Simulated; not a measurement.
# Si2Te2Cu2, a composed functional: a self-consistent calculation at fixed positions

Program: an electronic-structure code (development build), plane waves with its own PAW datasets. The cell is a known structure type with other elements put in, at an estimated volume. It was generated, and needn't be a real material.

## Input

Lengths are in Å, energies in eV and positions fractional. Keys for the starting density, mixing and convergence are left out.

```yaml
crystal:
  lattice:
    - [3.6272048, 0.0, 0.0]
    - [0.0, 3.6272048, 0.0]
    - [0.0, 0.0, 8.34984153]
  atoms:
    - { symbol: Si, position: [0.0, 0.0, 0.0] }
    - { symbol: Si, position: [0.5, 0.5, 0.0] }
    - { symbol: Te, position: [0.0, 0.5, 0.636] }
    - { symbol: Te, position: [0.5, 0.0, 0.364] }
    - { symbol: Cu, position: [0.0, 0.5, 0.225], spin: 1.0 }
    - { symbol: Cu, position: [0.5, 0.0, 0.775], spin: 1.0 }
kpoints:
  mp_grid: { grid: [5, 5, 2], shift: [0, 0, 0] }
magnetization:
  spin_polarized: true
scf:
  occupations: { method: gaussian, width: 0.0583 }
hamiltonian:
  pseudopotentials: { kind: paw }
  xc: { preset: r2scan0, exx: 0.378 }
basis:
  ecutwfc: 500
```

## Result

- Free energy: -28520.4948 eV per cell, -4753.4158 eV per atom (its zero depends on the PAW datasets)
- Energy extrapolated to zero smearing: -28520.4948 eV per cell
- Valence electrons: 78
- k-points at the start of the run: 12
- Spin: collinear
- Total spin moment of the cell: about 0.2 μB

Electrons near each atom are the smooth valence density's integral over a sphere (radii in Å: Si 1.40, Te 1.40, Cu 1.40). The spheres may overlap, only waves up to 11 Å⁻¹ are summed, and the values aren't ionic charges. The spin moments are the program's own, from other spheres that don't overlap.

| Atom | Electrons | Spin moment, μB |
|---|---|---|
| Si 1 | 3.35 | 0.00 |
| Si 2 | 3.35 | 0.00 |
| Te 3 | 14.03 | 0.06 |
| Te 4 | 14.03 | 0.06 |
| Cu 5 | 18.55 | 0.01 |
| Cu 6 | 18.55 | 0.01 |

Long-wave Fourier components of the smooth valence density, as its integral over the cell times exp(-iG·r), in electrons:

| h k l | d, Å | Re | Im |
|---|---|---|---|
| 0 0 1 | 8.350 | -6.87 | 0.00 |
| 0 0 2 | 4.175 | -30.4 | 0.00 |
| 0 1 1 | 3.327 | 0.00 | 14.8 |
| 0 1 -1 | 3.327 | 0.00 | -14.8 |
| 1 0 1 | 3.327 | 0.00 | -14.8 |
| 1 0 -1 | 3.327 | 0.00 | 14.8 |
| 0 0 3 | 2.783 | 3.46 | 0.00 |
| 0 1 2 | 2.738 | 0.00 | 25.8 |
| 0 1 -2 | 2.738 | 0.00 | -25.8 |
| 1 0 2 | 2.738 | 0.00 | -25.8 |
| 1 0 -2 | 2.738 | 0.00 | 25.8 |
| 1 1 0 | 2.565 | -42.1 | 0.00 |
| 1 -1 0 | 2.565 | -42.1 | 0.00 |
| 1 1 1 | 2.452 | 6.63 | 0.00 |

This state isn't known to be the ground state.
